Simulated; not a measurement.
# I5FHfK2, HSE06: a self-consistent calculation at fixed positions

Program: an electronic-structure code (development build), plane waves with its own PAW datasets. The cell is a crystal's, with a point defect. It was generated, and needn't be a real material.

## Input

Lengths are in Å, energies in eV and positions fractional. Keys for the starting density, mixing and convergence are left out.

```yaml
crystal:
  lattice:
    - [0.06364, 5.434334, 5.437206]
    - [5.697463, 0.016675, 5.484171]
    - [5.911967, 5.695803, -0.197829]
  atoms:
    - { symbol: I, position: [0.759353, 0.246758, 0.250412] }
    - { symbol: I, position: [0.238776, 0.757316, 0.250408] }
    - { symbol: F, position: [0.2498, 0.766906, 0.743562] }
    - { symbol: I, position: [0.762855, 0.250889, 0.745826] }
    - { symbol: I, position: [0.246773, 0.247413, 0.753848] }
    - { symbol: I, position: [0.753795, 0.763294, 0.254998] }
    - { symbol: Hf, position: [0.996467, 0.006106, 0.008088] }
    - { symbol: K, position: [0.239897, 0.243234, 0.269664] }
    - { symbol: K, position: [0.749821, 0.764224, 0.739398] }
kpoints:
  mp_grid: { grid: [2, 2, 2], shift: [0, 0, 0] }
magnetization:
  spin_polarized: false
scf:
  occupations: { method: fermi_dirac, width: 0.0318 }
hamiltonian:
  pseudopotentials: { kind: paw }
  xc: hse06
basis:
  ecutwfc: 420
```

## Result

The hybrid ran on the mesh above. Its free energy and density were then corrected to a 3×3×3 mesh, by adding the change that a PBE run showed between the two meshes.

- Free energy: -57204.0925 eV per cell, -6356.0103 eV per atom (its zero depends on the PAW datasets)
- Valence electrons: 136
- k-points at the start of the run: 8
- Spin: not polarised

Electrons near each atom are the smooth valence density's integral over a sphere (radii in Å: I 1.40, F 0.96, Hf 1.40, K 1.40). The spheres may overlap, only waves up to 11 Å⁻¹ are summed, and the values aren't ionic charges.

| Atom | Electrons |
|---|---|
| I 1 | 15.17 |
| I 2 | 15.20 |
| F 3 | 6.63 |
| I 4 | 15.18 |
| I 5 | 15.18 |
| I 6 | 15.19 |
| Hf 7 | 23.79 |
| K 8 | 7.77 |
| K 9 | 7.77 |

Long-wave Fourier components of the smooth valence density, as its integral over the cell times exp(-iG·r), in electrons:

| h k l | d, Å | Re | Im |
|---|---|---|---|
| 0 0 1 | 6.757 | 21.1 | -9.33 |
| 1 1 1 | 6.444 | 26.4 | -9.78 |
| 0 1 0 | 6.429 | 27.3 | -9.10 |
| 1 0 0 | 6.349 | 27.4 | 8.50 |
| 0 1 1 | 5.766 | 44.8 | -3.38 |
| 1 1 0 | 5.554 | 29.3 | -1.64 |
| 1 0 1 | 5.548 | 29.3 | -2.34 |
| 1 1 2 | 4.098 | 13.2 | -4.53 |
| 1 0 -1 | 4.051 | 13.3 | 2.26 |
| 0 1 -1 | 4.013 | 1.07 | 0.75 |
| 1 2 1 | 3.951 | 13.6 | -0.17 |
| 1 -1 0 | 3.905 | 13.5 | 2.60 |
| 2 1 1 | 3.843 | 1.72 | -0.17 |
| 0 1 2 | 3.541 | 17.5 | 2.69 |

This state isn't known to be the ground state.
